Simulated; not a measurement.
# Ni2Sb2, PBE: a self-consistent calculation at fixed positions

Program: an electronic-structure code (development build), plane waves with its own PAW datasets. The cell is strained, with displaced atoms. It was generated, and needn't be a real material.

## Input

Lengths are in Å, energies in eV and positions fractional. Keys for the starting density, mixing and convergence are left out.

```yaml
crystal:
  lattice:
    - [1.976987, 3.464405, 0.01959]
    - [-1.9845, 3.468742, 0.001224]
    - [0.02396, 0.015678, 5.232519]
  atoms:
    - { symbol: Ni, position: [0.002708, 0.963048, 0.005806] }
    - { symbol: Ni, position: [0.979339, 0.974459, 0.487601] }
    - { symbol: Sb, position: [0.350877, 0.319994, 0.244119] }
    - { symbol: Sb, position: [0.679409, 0.653201, 0.761095] }
kpoints:
  mp_grid: { grid: [5, 5, 4], shift: [0.0, 0.0, 0.5] }
magnetization:
  spin_polarized: false
scf:
  occupations: { method: gaussian, width: 0.0155 }
  lower_state_search: "off"
hamiltonian:
  pseudopotentials: { kind: paw }
  xc: pbe
basis:
  ecutwfc: 420
```

## Result

- Free energy: -24649.2860 eV per cell, -6162.3215 eV per atom (its zero depends on the PAW datasets)
- Energy extrapolated to zero smearing: -24649.2855 eV per cell
- Valence electrons: 66
- k-points at the start of the run: 50
- Spin: not polarised

Electrons near each atom are the smooth valence density's integral over a sphere (radii in Å: Ni 1.38, Sb 1.40). The spheres may overlap, only waves up to 11 Å⁻¹ are summed, and the values aren't ionic charges.

| Atom | Electrons |
|---|---|
| Ni 1 | 17.86 |
| Ni 2 | 17.76 |
| Sb 3 | 13.22 |
| Sb 4 | 13.17 |

Long-wave Fourier components of the smooth valence density, as its integral over the cell times exp(-iG·r), in electrons:

| h k l | d, Å | Re | Im |
|---|---|---|---|
| 0 0 1 | 5.232 | 1.34 | -1.89 |
| 1 1 0 | 3.466 | 18.5 | 7.39 |
| 0 1 0 | 3.443 | 18.6 | 4.83 |
| 1 0 0 | 3.436 | 18.8 | 2.60 |
| 1 1 1 | 2.898 | 15.2 | -2.85 |
| 1 0 1 | 2.887 | -14.8 | -1.81 |
| 0 1 -1 | 2.883 | 13.8 | 3.90 |
| 1 1 -1 | 2.882 | -15.5 | 0.42 |
| 0 1 1 | 2.869 | -15.0 | -1.58 |
| 1 0 -1 | 2.858 | 14.0 | -1.54 |
| 0 0 2 | 2.616 | 9.56 | 1.56 |
| 1 1 2 | 2.094 | 27.7 | 5.94 |
| 1 0 2 | 2.093 | 26.3 | 1.44 |
| 0 1 -2 | 2.088 | 28.4 | 4.16 |

This state isn't known to be the ground state.
